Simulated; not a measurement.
# CaAuBi, PBE: a self-consistent calculation at fixed positions

Program: an electronic-structure code (development build), plane waves with its own PAW datasets. The cell matches entry 1510599 of the Crystallography Open Database, at 0.988 times its volume per atom.

## Input

Lengths are in Å, energies in eV and positions fractional. Keys for the starting density, mixing and convergence are left out.

```yaml
crystal:
  lattice:
    - [0.0, 3.412177, 3.412177]
    - [3.412177, 0.0, 3.412177]
    - [3.412177, 3.412177, 0.0]
  atoms:
    - { symbol: Ca, position: [0.0, 0.0, 0.0] }
    - { symbol: Au, position: [0.25, 0.25, 0.25] }
    - { symbol: Bi, position: [0.5, 0.5, 0.5] }
kpoints:
  mp_grid: { grid: [5, 5, 5], shift: [0.0, 0.0, 0.0] }
magnetization:
  spin_polarized: false
scf:
  occupations: { method: fermi_dirac }
  lower_state_search: "off"
hamiltonian:
  pseudopotentials: { kind: paw }
  xc: pbe
basis:
  ecutwfc: 420
```

## Result

- Free energy: -27364.8516 eV per cell, -9121.6172 eV per atom (its zero depends on the PAW datasets)
- Energy extrapolated to zero smearing: -27364.8400 eV per cell
- Valence electrons: 44
- k-points at the start of the run: 10
- Spin: not polarised

Electrons near each atom are the smooth valence density's integral over a sphere (radii in Å: Ca 1.40, Au 1.40, Bi 1.40). The spheres may overlap, only waves up to 11 Å⁻¹ are summed, and the values aren't ionic charges.

| Atom | Electrons |
|---|---|
| Ca 1 | 8.51 |
| Au 2 | 17.93 |
| Bi 3 | 12.92 |

Long-wave Fourier components of the smooth valence density, as the integral over the cell of the density times exp(-iG·r), in electrons:

| h k l | d, Å | Re | Im |
|---|---|---|---|
| 0 0 1 | 3.940 | -3.28 | -14.3 |
| 0 1 0 | 3.940 | -3.28 | -14.3 |
| 1 0 0 | 3.940 | -3.28 | -14.3 |
| 1 1 1 | 3.940 | -3.28 | 14.3 |
| 0 1 1 | 3.412 | 2.19 | 0.00 |
| 1 0 1 | 3.412 | 2.19 | 0.00 |
| 1 1 0 | 3.412 | 2.19 | 0.00 |
| 0 1 -1 | 2.413 | 19.8 | 0.00 |
| 1 0 -1 | 2.413 | 19.8 | 0.00 |
| 1 1 2 | 2.413 | 19.8 | 0.00 |
| 1 2 1 | 2.413 | 19.8 | 0.00 |
| 1 -1 0 | 2.413 | 19.8 | 0.00 |
| 2 1 1 | 2.413 | 19.8 | 0.00 |
| 0 1 2 | 2.058 | -0.83 | 7.29 |

This state isn't known to be the ground state.
